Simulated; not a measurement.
# ITmO4Bi2, PBE +U: a self-consistent calculation at fixed positions

Program: an electronic-structure code (development build), plane waves with its own PAW datasets. The cell matches entry 1526553 of the Crystallography Open Database, at 1.033 times its volume per atom.

## Input

Lengths are in Å, energies in eV and positions fractional. Keys for the starting density, mixing and convergence are left out.

```yaml
crystal:
  lattice:
    - [3.92576805, 0.0, 0.0]
    - [0.0, 3.92576805, 0.0]
    - [0.0, 0.0, 9.65873196]
  atoms:
    - { symbol: I, position: [0.0, 0.0, 0.5] }
    - { symbol: Tm, position: [0.0, 0.0, 0.0] }
    - { symbol: O, position: [0.5, 0.0, 0.862] }
    - { symbol: O, position: [0.0, 0.5, 0.862] }
    - { symbol: O, position: [0.5, 0.0, 0.138] }
    - { symbol: O, position: [0.0, 0.5, 0.138] }
    - { symbol: Bi, position: [0.5, 0.5, 0.7423] }
    - { symbol: Bi, position: [0.5, 0.5, 0.2577] }
kpoints:
  mp_grid: { grid: [5, 5, 2], shift: [0.0, 0.0, 0.5] }
magnetization:
  spin_polarized: true
scf:
  occupations: { method: fermi_dirac, width: 0.0413 }
hamiltonian:
  pseudopotentials: { kind: paw }
  xc: pbe
  hubbard:
    projectors: all-electron-ortho-atomic
    sites: [{ species: Tm, l: f, u_eff: 5.17 }]
total_charge: 2
basis:
  ecutwfc: 420
```

## Result

- Free energy: -47509.5613 eV per cell, -5938.6952 eV per atom (its zero depends on the PAW datasets)
- Energy extrapolated to zero smearing: -47509.5423 eV per cell
- Valence electrons: 92
- k-points at the start of the run: 25 (the crystal's symmetry wasn't imposed)
- Spin: collinear
- Total spin moment of the cell: about 1.6 μB

Electrons near each atom are the smooth valence density's integral over a sphere (radii in Å: I 1.40, Tm 1.40, O 0.95, Bi 1.40). The spheres may overlap, only waves up to 11 Å⁻¹ are summed, and the values aren't ionic charges. The spin moments are the program's own, from other spheres that don't overlap.

| Atom | Electrons | Spin moment, μB |
|---|---|---|
| I 1 | 14.80 | -0.14 |
| Tm 2 | 20.62 | 1.97 |
| O 3 | 5.56 | -0.06 |
| O 4 | 5.56 | -0.06 |
| O 5 | 5.56 | -0.06 |
| O 6 | 5.56 | -0.06 |
| Bi 7 | 12.54 | 0.00 |
| Bi 8 | 12.54 | 0.00 |

Eigenvalues of the Hubbard occupation matrices (spin up; spin down):

- Tm 2 4f: 0.99 1.00 1.00 1.00 1.00 1.00 1.00; 0.01 0.03 0.99 1.00 1.00 1.00 1.00

Long-wave Fourier components of the smooth valence density, as its integral over the cell times exp(-iG·r), in electrons:

| h k l | d, Å | Re | Im |
|---|---|---|---|
| 0 0 1 | 9.659 | 19.7 | 0.00 |
| 0 0 2 | 4.829 | 6.91 | 0.00 |
| 0 1 0 | 3.926 | 10.4 | 0.00 |
| 1 0 0 | 3.926 | 10.4 | 0.00 |
| 0 1 1 | 3.637 | 6.57 | 0.00 |
| 0 1 -1 | 3.637 | 6.57 | 0.00 |
| 1 0 1 | 3.637 | 6.57 | 0.00 |
| 1 0 -1 | 3.637 | 6.57 | 0.00 |
| 0 0 3 | 3.220 | -7.99 | 0.00 |
| 0 1 2 | 3.046 | 41.7 | 0.00 |
| 0 1 -2 | 3.046 | 41.7 | 0.00 |
| 1 0 2 | 3.046 | 41.7 | 0.00 |
| 1 0 -2 | 3.046 | 41.7 | 0.00 |
| 1 1 0 | 2.776 | 21.7 | 0.00 |

This state isn't known to be the ground state. An open f shell has many self-consistent states, and a run often ends in a higher one.
